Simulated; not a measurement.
# Cl2Er2O2, PBE with spin-orbit coupling: a self-consistent calculation at fixed positions

Program: an electronic-structure code (development build), plane waves with its own PAW datasets. The cell is a known structure type with other elements put in, at an estimated volume. It was generated, and needn't be a real material.

## Input

Lengths are in Å, energies in eV and positions fractional. Keys for the starting density, mixing and convergence are left out.

```yaml
crystal:
  lattice:
    - [4.003573, 0.0, 0.0]
    - [0.0, 4.003573, 0.0]
    - [0.0, 0.0, 6.714551]
  atoms:
    - { symbol: Cl, position: [0.25, 0.25, 0.6299] }
    - { symbol: Cl, position: [0.75, 0.75, 0.3701] }
    - { symbol: Er, position: [0.25, 0.25, 0.17482], spin: 3, spin_axis: [1.0, 0.0, 0.0] }
    - { symbol: Er, position: [0.75, 0.75, 0.82518], spin: 3, spin_axis: [1.0, 0.0, 0.0] }
    - { symbol: O, position: [0.25, 0.75, 0.0] }
    - { symbol: O, position: [0.75, 0.25, 0.0] }
kpoints:
  mp_grid: { grid: [5, 5, 3], shift: [0.5, 0.5, 0.5] }
magnetization:
  noncollinear: true
  spin_orbit: true
scf:
  occupations: { method: fermi_dirac }
hamiltonian:
  pseudopotentials: { kind: paw_fr }
  xc: pbe
basis:
  ecutwfc: 420
```

## Result

- Free energy: -27508.5613 eV per cell, -4584.7602 eV per atom (its zero depends on the PAW datasets)
- Energy extrapolated to zero smearing: -27508.5437 eV per cell
- Valence electrons: 70
- k-points at the start of the run: 75 (the crystal's symmetry wasn't imposed)
- Spin: spinor wavefunctions
- Total spin moment of the cell: about (5.3, 0.0, 0.0) μB

Electrons near each atom are the smooth valence density's integral over a sphere (radii in Å: Cl 1.28, Er 1.40, O 0.95). The spheres may overlap, only waves up to 11 Å⁻¹ are summed, and the values aren't ionic charges. The spin moments are the program's own, under a smooth weight round each atom that overlaps its neighbours', so an atom can show some of a neighbour's spin and they needn't add up to the total.

| Atom | Electrons | Spin moment (x, y, z), μB |
|---|---|---|
| Cl 1 | 6.24 | 0.02, 0.00, 0.00 |
| Cl 2 | 6.24 | 0.02, 0.00, 0.00 |
| Er 3 | 19.79 | 2.48, 0.00, 0.00 |
| Er 4 | 19.79 | 2.48, 0.00, 0.00 |
| O 5 | 5.68 | 0.14, 0.00, 0.00 |
| O 6 | 5.68 | 0.14, 0.00, 0.00 |

Long-wave Fourier components of the smooth valence density, as its integral over the cell times exp(-iG·r), in electrons:

| h k l | d, Å | Re | Im |
|---|---|---|---|
| 0 0 1 | 6.715 | 21.1 | 0.00 |
| 0 1 1 | 3.439 | -21.6 | -0.01 |
| 0 1 -1 | 3.439 | 21.6 | 0.01 |
| 1 0 1 | 3.439 | -21.6 | 0.00 |
| 1 0 -1 | 3.439 | 21.6 | 0.00 |
| 0 0 2 | 3.357 | -8.70 | 0.00 |
| 1 1 0 | 2.831 | -25.4 | -0.01 |
| 1 -1 0 | 2.831 | 25.4 | -0.01 |
| 1 1 1 | 2.609 | 0.20 | -0.01 |
| 1 1 -1 | 2.609 | 0.20 | -0.01 |
| 1 -1 1 | 2.609 | -0.20 | -0.01 |
| 1 -1 -1 | 2.609 | -0.20 | -0.01 |
| 0 1 2 | 2.572 | -26.4 | 0.00 |
| 0 1 -2 | 2.572 | 26.4 | 0.00 |

This state isn't known to be the ground state. An open f shell has many self-consistent states, and a run often ends in a higher one.
